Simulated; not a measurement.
# Mg8Au4, r2SCAN: a self-consistent calculation at fixed positions

Program: an electronic-structure code (development build), plane waves with its own PAW datasets. The cell is a slab in vacuum. It was generated, and needn't be a real material.

## Input

Lengths are in Å, energies in eV and positions fractional. Keys for the starting density, mixing and convergence are left out.

```yaml
crystal:
  lattice:
    - [8.373644, 0.0, 0.0]
    - [-0.029469, -4.448871, 0.0]
    - [0.0, 0.0, 18.898803]
  atoms:
    - { symbol: Mg, position: [0.085031, 0.242463, 0.230837] }
    - { symbol: Mg, position: [0.619126, 0.776332, 0.167413] }
    - { symbol: Mg, position: [0.427782, 0.28689, 0.08166] }
    - { symbol: Mg, position: [0.90784, 0.712334, 0.029609] }
    - { symbol: Au, position: [0.129968, 0.171619, 0.045575] }
    - { symbol: Au, position: [0.596389, 0.725264, 0.033963] }
    - { symbol: Au, position: [0.355024, 0.17442, 0.225811] }
    - { symbol: Au, position: [0.966782, 0.753379, 0.180004] }
    - { symbol: Mg, position: [0.817977, 0.224634, 0.112935] }
    - { symbol: Mg, position: [0.284148, 0.78666, 0.296954] }
    - { symbol: Mg, position: [0.770066, 0.203605, 0.281529] }
    - { symbol: Mg, position: [0.207164, 0.747526, 0.140622] }
kpoints:
  mp_grid: { grid: [2, 4, 1], shift: [0.0, 0.5, 0.0] }
magnetization:
  spin_polarized: false
scf:
  occupations: { method: methfessel_paxton, width: 0.0191 }
  lower_state_search: "off"
hamiltonian:
  pseudopotentials: { kind: paw }
  xc: r2scan
basis:
  ecutwfc: 500
```

## Result

- Free energy: -68062.8475 eV per cell, -5671.9040 eV per atom (its zero depends on the PAW datasets)
- Energy extrapolated to zero smearing: -68062.8475 eV per cell
- Valence electrons: 156
- k-points at the start of the run: 4
- Spin: not polarised

Electrons near each atom are the smooth valence density's integral over a sphere (radii in Å: Mg 1.40, Au 1.40). The spheres may overlap, only waves up to 11 Å⁻¹ are summed, and the values aren't ionic charges.

| Atom | Electrons |
|---|---|
| Mg 1 | 9.42 |
| Mg 2 | 8.96 |
| Mg 3 | 9.01 |
| Mg 4 | 8.91 |
| Au 5 | 17.86 |
| Au 6 | 17.89 |
| Au 7 | 18.05 |
| Au 8 | 18.12 |
| Mg 9 | 8.98 |
| Mg 10 | 9.07 |
| Mg 11 | 8.69 |
| Mg 12 | 9.53 |

Long-wave Fourier components of the smooth valence density, as its integral over the cell times exp(-iG·r), in electrons:

| h k l | d, Å | Re | Im |
|---|---|---|---|
| 0 0 1 | 18.899 | 80.5 | -103 |
| 0 0 2 | 9.449 | -14.5 | -68.5 |
| 1 0 0 | 8.373 | 10.3 | -11.0 |
| 1 0 1 | 7.656 | -7.38 | -5.96 |
| 1 0 -1 | 7.656 | 19.1 | 10.8 |
| 0 0 3 | 6.300 | -4.38 | -7.36 |
| 1 0 2 | 6.267 | -4.71 | 5.85 |
| 1 0 -2 | 6.267 | -3.98 | 23.7 |
| 1 0 3 | 5.034 | 1.50 | 3.95 |
| 1 0 -3 | 5.034 | -20.4 | 2.03 |
| 0 0 4 | 4.725 | 25.5 | -16.5 |
| 0 1 0 | 4.449 | 15.5 | 3.21 |
| 0 1 1 | 4.330 | 0.14 | -5.45 |
| 0 1 -1 | 4.330 | 5.62 | 21.9 |

This state isn't known to be the ground state.
